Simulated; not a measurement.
# CoCa2N2, a composed functional: a self-consistent calculation at fixed positions

Program: an electronic-structure code (development build), plane waves with its own PAW datasets. The cell is a known structure type with other elements put in, at an estimated volume. It was generated, and needn't be a real material.

## Input

Lengths are in Å, energies in eV and positions fractional. Keys for the starting density, mixing and convergence are left out.

```yaml
crystal:
  lattice:
    - [0.0, 3.537392, 0.0]
    - [3.537392, 0.0, 0.0]
    - [1.768696, 1.768696, -6.038085]
  atoms:
    - { symbol: Co, position: [0.0, 0.0, 0.0], spin: 3.0 }
    - { symbol: Ca, position: [0.34681, 0.34681, 0.30638], spin: 0.0 }
    - { symbol: Ca, position: [0.65319, 0.65319, 0.69362], spin: 0.0 }
    - { symbol: "N", position: [0.14331, 0.14331, 0.71338], spin: 0.0 }
    - { symbol: "N", position: [0.85669, 0.85669, 0.28662], spin: 0.0 }
kpoints:
  mp_grid: { grid: [5, 5, 3], shift: [0, 0, 0] }
magnetization:
  spin_polarized: true
scf:
  occupations: { method: fermi_dirac }
hamiltonian:
  pseudopotentials: { kind: paw }
  xc: { preset: r2scan0, exx: 0.394 }
basis:
  ecutwfc: 500
```

## Result

- Free energy: -9543.6546 eV per cell, -1908.7309 eV per atom (its zero depends on the PAW datasets)
- Energy extrapolated to zero smearing: -9543.6546 eV per cell
- Valence electrons: 47
- k-points at the start of the run: 24
- Spin: collinear
- Total spin moment of the cell: about 3.0 μB

Electrons near each atom are the smooth valence density's integral over a sphere (radii in Å: Co 1.39, Ca 1.40, N 1.02). The spheres may overlap, only waves up to 11 Å⁻¹ are summed, and the values aren't ionic charges. The spin moments are the program's own, from other spheres that don't overlap.

| Atom | Electrons | Spin moment, μB |
|---|---|---|
| Co 1 | 17.48 | 2.35 |
| Ca 2 | 8.59 | 0.00 |
| Ca 3 | 8.59 | 0.00 |
| N 4 | 5.01 | 0.18 |
| N 5 | 5.01 | 0.18 |

Long-wave Fourier components of the smooth valence density, as its integral over the cell times exp(-iG·r), in electrons:

| h k l | d, Å | Re | Im |
|---|---|---|---|
| 0 0 1 | 6.038 | 7.51 | 0.00 |
| 0 1 0 | 3.395 | 11.0 | 0.00 |
| 0 1 1 | 3.395 | 11.0 | 0.00 |
| 1 0 0 | 3.395 | 11.0 | 0.00 |
| 1 0 1 | 3.395 | 11.0 | 0.00 |
| 0 0 2 | 3.019 | -2.77 | 0.00 |
| 0 1 2 | 2.657 | 15.7 | 0.00 |
| 0 1 -1 | 2.657 | 15.7 | 0.00 |
| 1 0 2 | 2.657 | 15.7 | 0.00 |
| 1 0 -1 | 2.657 | 15.7 | 0.00 |
| 1 1 1 | 2.501 | 26.5 | 0.00 |
| 1 -1 0 | 2.501 | 26.5 | 0.00 |
| 1 1 0 | 2.311 | 6.32 | 0.00 |
| 1 1 2 | 2.311 | 6.32 | 0.00 |

This state isn't known to be the ground state. A hybrid can settle in a wrong state on a partly filled d or f shell, so these values are doubtful.
